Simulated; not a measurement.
# Ti4O8H8, PBE +U: a self-consistent calculation at fixed positions

Program: an electronic-structure code (development build), plane waves with its own PAW datasets. The cell is a known structure type with other elements put in, at an estimated volume. It was generated, and needn't be a real material.

## Input

Lengths are in Å, energies in eV and positions fractional. Keys for the starting density, mixing and convergence are left out.

```yaml
crystal:
  lattice:
    - [4.67549922, -6.36091235, 0.0]
    - [1.55849974, 6.36091235, 0.0]
    - [0.0, 0.0, -3.93533888]
  atoms:
    - { symbol: Ti, position: [0.15685, 0.52945, 0.75] }
    - { symbol: Ti, position: [0.65685, 0.02945, 0.75] }
    - { symbol: Ti, position: [0.34315, 0.97055, 0.25] }
    - { symbol: Ti, position: [0.84315, 0.47055, 0.25] }
    - { symbol: O, position: [0.3579, 0.9263, 0.75] }
    - { symbol: O, position: [0.8579, 0.4263, 0.75] }
    - { symbol: O, position: [0.1421, 0.5737, 0.25] }
    - { symbol: O, position: [0.6421, 0.0737, 0.25] }
    - { symbol: O, position: [0.4638, 0.6086, 0.75] }
    - { symbol: O, position: [0.9638, 0.1086, 0.75] }
    - { symbol: O, position: [0.0362, 0.8914, 0.25] }
    - { symbol: O, position: [0.5362, 0.3914, 0.25] }
    - { symbol: H, position: [0.496709, 0.509873, 0.618251] }
    - { symbol: H, position: [0.996709, 0.009873, 0.618251] }
    - { symbol: H, position: [0.003291, 0.990127, 0.118251] }
    - { symbol: H, position: [0.503291, 0.490127, 0.118251] }
    - { symbol: H, position: [0.003291, 0.990127, 0.381749] }
    - { symbol: H, position: [0.503291, 0.490127, 0.381749] }
    - { symbol: H, position: [0.496709, 0.509873, 0.881749] }
    - { symbol: H, position: [0.996709, 0.009873, 0.881749] }
kpoints:
  mp_grid: { grid: [3, 4, 5], shift: [0.5, 0.5, 0.0] }
magnetization:
  spin_polarized: true
scf:
  occupations: { method: cold, width: 0.1116 }
hamiltonian:
  pseudopotentials: { kind: paw }
  xc: pbe
  hubbard:
    projectors: all-electron-ortho-atomic
    sites: [{ species: Ti, l: d, u_eff: 6.36 }]
basis:
  ecutwfc: 420
```

## Result

- Free energy: -14643.3422 eV per cell, -732.1671 eV per atom (its zero depends on the PAW datasets)
- Energy extrapolated to zero smearing: -14643.3406 eV per cell
- Valence electrons: 104
- k-points at the start of the run: 30 (the crystal's symmetry wasn't imposed)
- Spin: collinear
- Total spin moment of the cell: about 0.6 μB

Electrons near each atom are the smooth valence density's integral over a sphere (radii in Å: Ti 1.40, O 0.95, H 0.66). The spheres may overlap, only waves up to 11 Å⁻¹ are summed, and the values aren't ionic charges. The spin moments are the program's own, from other spheres that don't overlap.

| Atom | Electrons | Spin moment, μB |
|---|---|---|
| Ti 1 | 11.54 | -0.69 |
| Ti 2 | 11.71 | 1.05 |
| Ti 3 | 11.81 | -1.22 |
| Ti 4 | 11.81 | 1.22 |
| O 5 | 5.90 | 0.00 |
| O 6 | 5.90 | 0.01 |
| O 7 | 5.89 | 0.02 |
| O 8 | 5.89 | -0.06 |
| O 9 | 6.08 | 0.00 |
| O 10 | 6.07 | 0.00 |
| O 11 | 6.07 | 0.00 |
| O 12 | 6.05 | 0.00 |
| H 13 | 1.16 | 0.00 |
| H 14 | 1.16 | 0.00 |
| H 15 | 1.16 | 0.00 |
| H 16 | 1.17 | 0.00 |
| H 17 | 1.16 | 0.00 |
| H 18 | 1.17 | 0.00 |
| H 19 | 1.16 | 0.00 |
| H 20 | 1.16 | 0.00 |

Long-wave Fourier components of the smooth valence density, as its integral over the cell times exp(-iG·r), in electrons:

| h k l | d, Å | Re | Im |
|---|---|---|---|
| 1 -1 0 | 6.361 | -29.7 | -0.20 |
| 1 0 0 | 6.055 | -0.08 | 0.12 |
| 0 1 0 | 5.023 | 0.11 | -0.05 |
| 2 -1 0 | 3.942 | -0.03 | -0.08 |
| 0 0 1 | 3.935 | 0.00 | -0.27 |
| 1 -1 1 | 3.347 | -29.7 | 0.13 |
| 1 -1 -1 | 3.347 | 29.7 | -0.13 |
| 1 0 1 | 3.300 | -0.08 | -0.04 |
| 1 0 -1 | 3.300 | 0.08 | 0.04 |
| 2 -2 0 | 3.180 | 11.6 | 0.32 |
| 1 -2 0 | 3.140 | -0.09 | 0.17 |
| 0 1 1 | 3.098 | 0.00 | 0.12 |
| 0 1 -1 | 3.098 | 0.00 | -0.12 |
| 2 0 0 | 3.027 | 4.82 | 0.25 |

This state isn't known to be the ground state.
